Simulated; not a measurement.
# Tm4In4, a composed functional: a self-consistent calculation at fixed positions

Program: an electronic-structure code (development build), plane waves with its own PAW datasets. The cell is a crystal's, with a point defect. It was generated, and needn't be a real material.

## Input

Lengths are in Å, energies in eV and positions fractional. Keys for the starting density, mixing and convergence are left out.

```yaml
crystal:
  lattice:
    - [3.812753, 3.771212, -3.688565]
    - [-3.847082, 3.826402, 3.709426]
    - [3.85866, -0.006734, 3.727738]
  atoms:
    - { symbol: Tm, position: [0.245278, 0.232954, 0.473695] }
    - { symbol: Tm, position: [0.79139, 0.751968, 0.492683] }
    - { symbol: In, position: [0.51181, 0.991122, 0.034631] }
    - { symbol: Tm, position: [0.010762, 0.506138, 0.005228] }
    - { symbol: Tm, position: [0.029091, 0.015873, 0.967548] }
    - { symbol: In, position: [0.442243, 0.408799, 0.020174] }
    - { symbol: In, position: [0.739605, 0.236674, 0.53002] }
    - { symbol: In, position: [0.264624, 0.738073, 0.503959] }
kpoints:
  mp_grid: { grid: [3, 3, 4], shift: [0.5, 0.5, 0.5] }
magnetization:
  spin_polarized: false
scf:
  occupations: { method: fermi_dirac }
  lower_state_search: standard
hamiltonian:
  pseudopotentials: { kind: paw }
  xc: { exchange: r2scan, correlation: pbe }
basis:
  ecutwfc: 500
```

## Result

- Free energy: -74126.6053 eV per cell, -9265.8257 eV per atom (its zero depends on the PAW datasets)
- Energy extrapolated to zero smearing: -74126.0334 eV per cell
- Valence electrons: 144
- k-points at the start of the run: 18
- Spin: not polarised

Electrons near each atom are the smooth valence density's integral over a sphere (radii in Å: Tm 1.40, In 1.40). The spheres may overlap, only waves up to 11 Å⁻¹ are summed, and the values aren't ionic charges.

| Atom | Electrons |
|---|---|
| Tm 1 | 20.94 |
| Tm 2 | 20.83 |
| In 3 | 11.41 |
| Tm 4 | 20.86 |
| Tm 5 | 20.97 |
| In 6 | 11.55 |
| In 7 | 11.45 |
| In 8 | 11.48 |

Long-wave Fourier components of the smooth valence density, as its integral over the cell times exp(-iG·r), in electrons:

| h k l | d, Å | Re | Im |
|---|---|---|---|
| 0 1 0 | 6.214 | 4.23 | -6.62 |
| 1 0 0 | 6.154 | 23.2 | -8.99 |
| 0 0 1 | 5.362 | -0.32 | -2.21 |
| 1 -1 0 | 5.321 | 17.7 | -6.33 |
| 0 1 -1 | 4.104 | -0.54 | -9.21 |
| 1 0 1 | 4.080 | 10.5 | -0.82 |
| 0 1 1 | 4.016 | -2.06 | -3.06 |
| 1 0 -1 | 4.007 | 17.3 | -12.3 |
| 1 -1 1 | 3.844 | -17.3 | 1.71 |
| 1 1 0 | 3.799 | -20.8 | 7.95 |
| 1 -1 -1 | 3.713 | -16.8 | 3.06 |
| 1 -2 0 | 3.227 | 19.3 | 7.63 |
| 2 -1 0 | 3.202 | 8.95 | -7.88 |
| 0 2 0 | 3.107 | -4.38 | -1.89 |

This state isn't known to be the ground state.
